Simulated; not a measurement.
# Ge4Ta4Rh4, a composed functional: a self-consistent calculation at fixed positions

Program: an electronic-structure code (development build), plane waves with its own PAW datasets. The cell is a known structure type with other elements put in, at an estimated volume. It was generated, and needn't be a real material.

## Input

Lengths are in Å, energies in eV and positions fractional. Keys for the starting density, mixing and convergence are left out.

```yaml
crystal:
  lattice:
    - [6.529015, 0.0, 0.0]
    - [0.0, 3.84295, 0.0]
    - [0.0, 0.0, 7.48488]
  atoms:
    - { symbol: Ge, position: [0.7788, 0.25, 0.6345] }
    - { symbol: Ge, position: [0.7212, 0.75, 0.1345] }
    - { symbol: Ge, position: [0.2788, 0.25, 0.8655] }
    - { symbol: Ge, position: [0.2212, 0.75, 0.3655] }
    - { symbol: Ta, position: [0.0263, 0.25, 0.1728] }
    - { symbol: Ta, position: [0.4737, 0.75, 0.6728] }
    - { symbol: Ta, position: [0.5263, 0.25, 0.3272] }
    - { symbol: Ta, position: [0.9737, 0.75, 0.8272] }
    - { symbol: Rh, position: [0.1473, 0.25, 0.5659] }
    - { symbol: Rh, position: [0.3527, 0.75, 0.0659] }
    - { symbol: Rh, position: [0.6473, 0.25, 0.9341] }
    - { symbol: Rh, position: [0.8527, 0.75, 0.4341] }
kpoints:
  mp_grid: { grid: [3, 5, 3], shift: [0.5, 0.0, 0.5] }
magnetization:
  spin_polarized: false
scf:
  occupations: { method: fermi_dirac }
  lower_state_search: "off"
hamiltonian:
  pseudopotentials: { kind: paw }
  xc: { exchange: rpw86, correlation: pbe }
basis:
  ecutwfc: 420
```

## Result

- Free energy: -83115.2272 eV per cell, -6926.2689 eV per atom (its zero depends on the PAW datasets)
- Energy extrapolated to zero smearing: -83115.1552 eV per cell
- Valence electrons: 176
- k-points at the start of the run: 12
- Spin: not polarised

Electrons near each atom are the smooth valence density's integral over a sphere (radii in Å: Ge 1.40, Ta 1.40, Rh 1.40). The spheres may overlap, only waves up to 11 Å⁻¹ are summed, and the values aren't ionic charges.

| Atom | Electrons |
|---|---|
| Ge 1 | 13.64 |
| Ge 2 | 13.64 |
| Ge 3 | 13.64 |
| Ge 4 | 13.64 |
| Ta 5 | 11.05 |
| Ta 6 | 11.05 |
| Ta 7 | 11.05 |
| Ta 8 | 11.05 |
| Rh 9 | 16.57 |
| Rh 10 | 16.57 |
| Rh 11 | 16.57 |
| Rh 12 | 16.57 |

Long-wave Fourier components of the smooth valence density, as its integral over the cell times exp(-iG·r), in electrons:

| h k l | d, Å | Re | Im |
|---|---|---|---|
| 1 0 1 | 4.920 | -18.8 | 0.00 |
| 1 0 -1 | 4.920 | -18.8 | 0.00 |
| 0 0 2 | 3.742 | 10.4 | 0.00 |
| 0 1 1 | 3.419 | 23.6 | 0.00 |
| 0 1 -1 | 3.419 | -23.6 | 0.00 |
| 2 0 0 | 3.264 | -23.6 | 0.00 |
| 1 0 2 | 3.247 | 8.72 | 0.00 |
| 1 0 -2 | 3.247 | -8.72 | 0.00 |
| 1 1 1 | 3.029 | 4.19 | 0.00 |
| 1 1 -1 | 3.029 | 4.19 | 0.00 |
| 1 -1 1 | 3.029 | -4.19 | 0.00 |
| 1 -1 -1 | 3.029 | -4.19 | 0.00 |
| 2 0 1 | 2.992 | -1.12 | 0.00 |
| 2 0 -1 | 2.992 | 1.12 | 0.00 |

This state isn't known to be the ground state.
